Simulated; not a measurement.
# Fe2Cr4S8, RPBE +U: a self-consistent calculation at fixed positions

Program: an electronic-structure code (development build), plane waves with its own PAW datasets. The cell is a known structure type with other elements put in, at an estimated volume. It was generated, and needn't be a real material.

## Input

Lengths are in Å, energies in eV and positions fractional. Keys for the starting density, mixing and convergence are left out.

```yaml
crystal:
  lattice:
    - [0.0, 4.938778, 4.938778]
    - [4.938778, 0.0, 4.938778]
    - [4.938778, 4.938778, 0.0]
  atoms:
    - { symbol: Fe, position: [0.125, 0.125, 0.125] }
    - { symbol: Fe, position: [0.875, 0.875, 0.875] }
    - { symbol: Cr, position: [0.5, 0.5, 0.5] }
    - { symbol: Cr, position: [0.0, 0.5, 0.5] }
    - { symbol: Cr, position: [0.5, 0.5, 0.0] }
    - { symbol: Cr, position: [0.5, 0.0, 0.5] }
    - { symbol: S, position: [0.2601, 0.2601, 0.2601] }
    - { symbol: S, position: [0.2803, 0.7399, 0.7399] }
    - { symbol: S, position: [0.2601, 0.2601, 0.7197] }
    - { symbol: S, position: [0.7399, 0.2803, 0.7399] }
    - { symbol: S, position: [0.7197, 0.2601, 0.2601] }
    - { symbol: S, position: [0.7399, 0.7399, 0.7399] }
    - { symbol: S, position: [0.2601, 0.7197, 0.2601] }
    - { symbol: S, position: [0.7399, 0.7399, 0.2803] }
kpoints:
  mp_grid: { grid: [3, 3, 3], shift: [0.0, 0.0, 0.0] }
magnetization:
  spin_polarized: false
scf:
  occupations: { method: fermi_dirac }
  lower_state_search: "off"
hamiltonian:
  pseudopotentials: { kind: paw }
  xc: rpbe
  hubbard:
    projectors: all-electron-ortho-atomic
    sites: [{ species: Cr, l: d, u_eff: 6.05 }]
basis:
  ecutwfc: 420
```

## Result

- Free energy: -29722.9489 eV per cell, -2123.0678 eV per atom (its zero depends on the PAW datasets)
- Energy extrapolated to zero smearing: -29722.6905 eV per cell
- Valence electrons: 136
- k-points at the start of the run: 4
- Spin: not polarised

Electrons near each atom are the smooth valence density's integral over a sphere (radii in Å: Fe 1.40, Cr 1.40, S 1.32). The spheres may overlap, only waves up to 11 Å⁻¹ are summed, and the values aren't ionic charges.

| Atom | Electrons |
|---|---|
| Fe 1 | 15.65 |
| Fe 2 | 15.65 |
| Cr 3 | 13.55 |
| Cr 4 | 13.55 |
| Cr 5 | 13.55 |
| Cr 6 | 13.55 |
| S 7 | 5.49 |
| S 8 | 5.49 |
| S 9 | 5.49 |
| S 10 | 5.49 |
| S 11 | 5.49 |
| S 12 | 5.49 |
| S 13 | 5.49 |
| S 14 | 5.49 |

Eigenvalues of the Hubbard occupation matrices (for one spin):

- Cr 3 3d: 0.13 0.13 0.60 0.60 0.96
- Cr 4 3d: 0.13 0.13 0.60 0.60 0.96
- Cr 5 3d: 0.13 0.13 0.60 0.60 0.96
- Cr 6 3d: 0.13 0.13 0.60 0.60 0.96

Long-wave Fourier components of the smooth valence density, as its integral over the cell times exp(-iG·r), in electrons:

| h k l | d, Å | Re | Im |
|---|---|---|---|
| 0 0 1 | 5.703 | -7.78 | 0.00 |
| 0 1 0 | 5.703 | -7.78 | 0.00 |
| 1 0 0 | 5.703 | -7.78 | 0.00 |
| 1 1 1 | 5.703 | 7.78 | 0.00 |
| 0 1 -1 | 3.492 | 25.1 | 0.00 |
| 1 0 -1 | 3.492 | 25.1 | 0.00 |
| 1 1 2 | 3.492 | -25.1 | 0.00 |
| 1 2 1 | 3.492 | -25.1 | 0.00 |
| 1 -1 0 | 3.492 | 25.1 | 0.00 |
| 2 1 1 | 3.492 | -25.1 | 0.00 |
| 0 1 2 | 2.978 | -33.9 | 0.00 |
| 0 2 1 | 2.978 | -33.9 | 0.00 |
| 1 0 2 | 2.978 | -33.9 | 0.00 |
| 1 1 -1 | 2.978 | 33.9 | 0.00 |

A later search on this cell and these settings reached a lower state, so the state above isn't the ground state.
